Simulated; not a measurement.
# F12Cl2Au2, r2SCAN: a self-consistent calculation at fixed positions

Program: an electronic-structure code (development build), plane waves with its own PAW datasets. The cell is a slab in vacuum. It was generated, and needn't be a real material.

## Input

Lengths are in Å, energies in eV and positions fractional. Keys for the starting density, mixing and convergence are left out.

```yaml
crystal:
  lattice:
    - [5.58227, 0.0, 0.0]
    - [0.176372, 8.42197, 0.0]
    - [0.0, 0.0, 20.24759422]
  atoms:
    - { symbol: F, position: [0.043338, 0.253749, 0.46268908] }
    - { symbol: F, position: [0.57275, 0.62859, 0.5331412] }
    - { symbol: F, position: [0.883266, 0.316618, 0.58019704] }
    - { symbol: F, position: [0.395557, 0.54693, 0.42199596] }
    - { symbol: F, position: [0.460709, 0.280394, 0.56123631] }
    - { symbol: F, position: [0.952208, 0.578502, 0.43868966] }
    - { symbol: F, position: [0.01566, 0.899724, 0.44125149] }
    - { symbol: F, position: [0.510279, 0.95487, 0.54832163] }
    - { symbol: F, position: [0.4445, 0.89659, 0.41980296] }
    - { symbol: F, position: [0.935222, 0.989692, 0.57849388] }
    - { symbol: Cl, position: [0.222415, 0.620123, 0.48885445] }
    - { symbol: Cl, position: [0.744827, 0.251062, 0.50980027] }
    - { symbol: Au, position: [0.255539, 0.064376, 0.43998989] }
    - { symbol: Au, position: [0.734117, 0.811221, 0.56115521] }
    - { symbol: F, position: [0.559717, 0.194726, 0.43416978] }
    - { symbol: F, position: [0.023138, 0.676381, 0.56872869] }
kpoints:
  mp_grid: { grid: [3, 2, 1], shift: [0.0, 0.0, 0.0] }
magnetization:
  spin_polarized: false
scf:
  occupations: { method: fermi_dirac, width: 0.0921 }
  lower_state_search: "off"
hamiltonian:
  pseudopotentials: { kind: paw }
  xc: r2scan
efield:
  axis: 3
  dipole_correction: true
basis:
  ecutwfc: 500
```

## Result

- Free energy: -38188.1570 eV per cell, -2386.7598 eV per atom (its zero depends on the PAW datasets)
- Energy extrapolated to zero smearing: -38188.1569 eV per cell
- Valence electrons: 136
- k-points at the start of the run: 4
- Spin: not polarised

Electrons near each atom are the smooth valence density's integral over a sphere (radii in Å: F 0.96, Cl 1.28, Au 1.40). The spheres may overlap, only waves up to 11 Å⁻¹ are summed, and the values aren't ionic charges.

| Atom | Electrons |
|---|---|
| F 1 | 6.69 |
| F 2 | 6.71 |
| F 3 | 6.65 |
| F 4 | 6.60 |
| F 5 | 6.56 |
| F 6 | 6.55 |
| F 7 | 6.66 |
| F 8 | 6.85 |
| F 9 | 6.77 |
| F 10 | 6.69 |
| Cl 11 | 6.15 |
| Cl 12 | 6.38 |
| Au 13 | 18.22 |
| Au 14 | 18.68 |
| F 15 | 6.69 |
| F 16 | 6.70 |

Long-wave Fourier components of the smooth valence density, as its integral over the cell times exp(-iG·r), in electrons:

| h k l | d, Å | Re | Im |
|---|---|---|---|
| 0 0 1 | 20.248 | -125 | -0.39 |
| 0 0 2 | 10.124 | 95.6 | 0.71 |
| 0 1 0 | 8.422 | 20.4 | 8.00 |
| 0 1 1 | 7.776 | -23.4 | -9.31 |
| 0 1 -1 | 7.776 | -13.1 | -5.02 |
| 0 0 3 | 6.749 | -54.3 | -0.92 |
| 0 1 2 | 6.474 | 22.2 | 8.82 |
| 0 1 -2 | 6.474 | 2.73 | 0.94 |
| 1 0 0 | 5.581 | -1.14 | 3.45 |
| 1 0 1 | 5.380 | -16.1 | 0.40 |
| 1 0 -1 | 5.380 | 18.5 | -6.72 |
| 0 1 3 | 5.267 | -17.9 | -6.84 |
| 0 1 -3 | 5.267 | 8.98 | 3.39 |
| 0 0 4 | 5.062 | 10.5 | 0.95 |

This state isn't known to be the ground state.
